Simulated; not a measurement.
# Zn2GaCuS4, PBE: a self-consistent calculation at fixed positions

Program: an electronic-structure code (development build), plane waves with its own PAW datasets. The cell is disordered. It was generated, and needn't be a real material.

## Input

Lengths are in Å, energies in eV and positions fractional. Keys for the starting density, mixing and convergence are left out.

```yaml
crystal:
  lattice:
    - [5.453451, -0.148303, -0.010384]
    - [0.512886, 5.473595, 0.382107]
    - [-0.068673, -0.443282, 5.208365]
  atoms:
    - { symbol: Zn, position: [0.655549, 0.679496, 0.5503] }
    - { symbol: Zn, position: [0.214277, 0.461021, 0.420293] }
    - { symbol: Ga, position: [0.352709, 0.014559, 0.121401] }
    - { symbol: Cu, position: [0.994415, 0.404703, 0.916455] }
    - { symbol: S, position: [0.055471, 0.945494, 0.52277] }
    - { symbol: S, position: [0.836765, 0.871666, 0.081136] }
    - { symbol: S, position: [0.496541, 0.523215, 0.005406] }
    - { symbol: S, position: [0.612047, 0.151714, 0.708949] }
kpoints:
  mp_grid: { grid: [4, 4, 4], shift: [0.5, 0.5, 0.0] }
magnetization:
  spin_polarized: false
scf:
  occupations: { method: fermi_dirac }
  lower_state_search: "off"
hamiltonian:
  pseudopotentials: { kind: paw }
  xc: pbe
basis:
  ecutwfc: 420
```

## Result

- Free energy: -20651.1411 eV per cell, -2581.3926 eV per atom (its zero depends on the PAW datasets)
- Energy extrapolated to zero smearing: -20651.0669 eV per cell
- Valence electrons: 80
- k-points at the start of the run: 32
- Spin: not polarised

Electrons near each atom are the smooth valence density's integral over a sphere (radii in Å: Zn 1.40, Ga 1.40, Cu 1.40, S 1.32). The spheres may overlap, only waves up to 11 Å⁻¹ are summed, and the values aren't ionic charges.

| Atom | Electrons |
|---|---|
| Zn 1 | 10.91 |
| Zn 2 | 10.88 |
| Ga 3 | 11.67 |
| Cu 4 | 18.02 |
| S 5 | 5.03 |
| S 6 | 5.05 |
| S 7 | 5.09 |
| S 8 | 5.07 |

Long-wave Fourier components of the smooth valence density, as its integral over the cell times exp(-iG·r), in electrons:

| h k l | d, Å | Re | Im |
|---|---|---|---|
| 0 1 0 | 5.498 | -12.0 | -2.06 |
| 1 0 0 | 5.443 | 5.54 | -4.72 |
| 0 0 1 | 5.227 | 6.82 | 1.77 |
| 1 1 0 | 4.002 | -22.2 | -10.0 |
| 0 1 -1 | 3.818 | -1.53 | -3.12 |
| 1 0 -1 | 3.792 | 21.1 | -8.15 |
| 0 1 1 | 3.759 | 6.41 | -21.1 |
| 1 0 1 | 3.748 | -5.08 | 5.06 |
| 1 -1 0 | 3.747 | -3.13 | 8.89 |
| 1 1 -1 | 3.208 | -12.3 | -10.7 |
| 1 1 1 | 3.147 | -3.67 | -11.3 |
| 1 -1 1 | 3.049 | -23.2 | -8.62 |
| 1 -1 -1 | 3.042 | -14.3 | -0.72 |
| 0 2 0 | 2.749 | 18.4 | 9.77 |

This state isn't known to be the ground state.
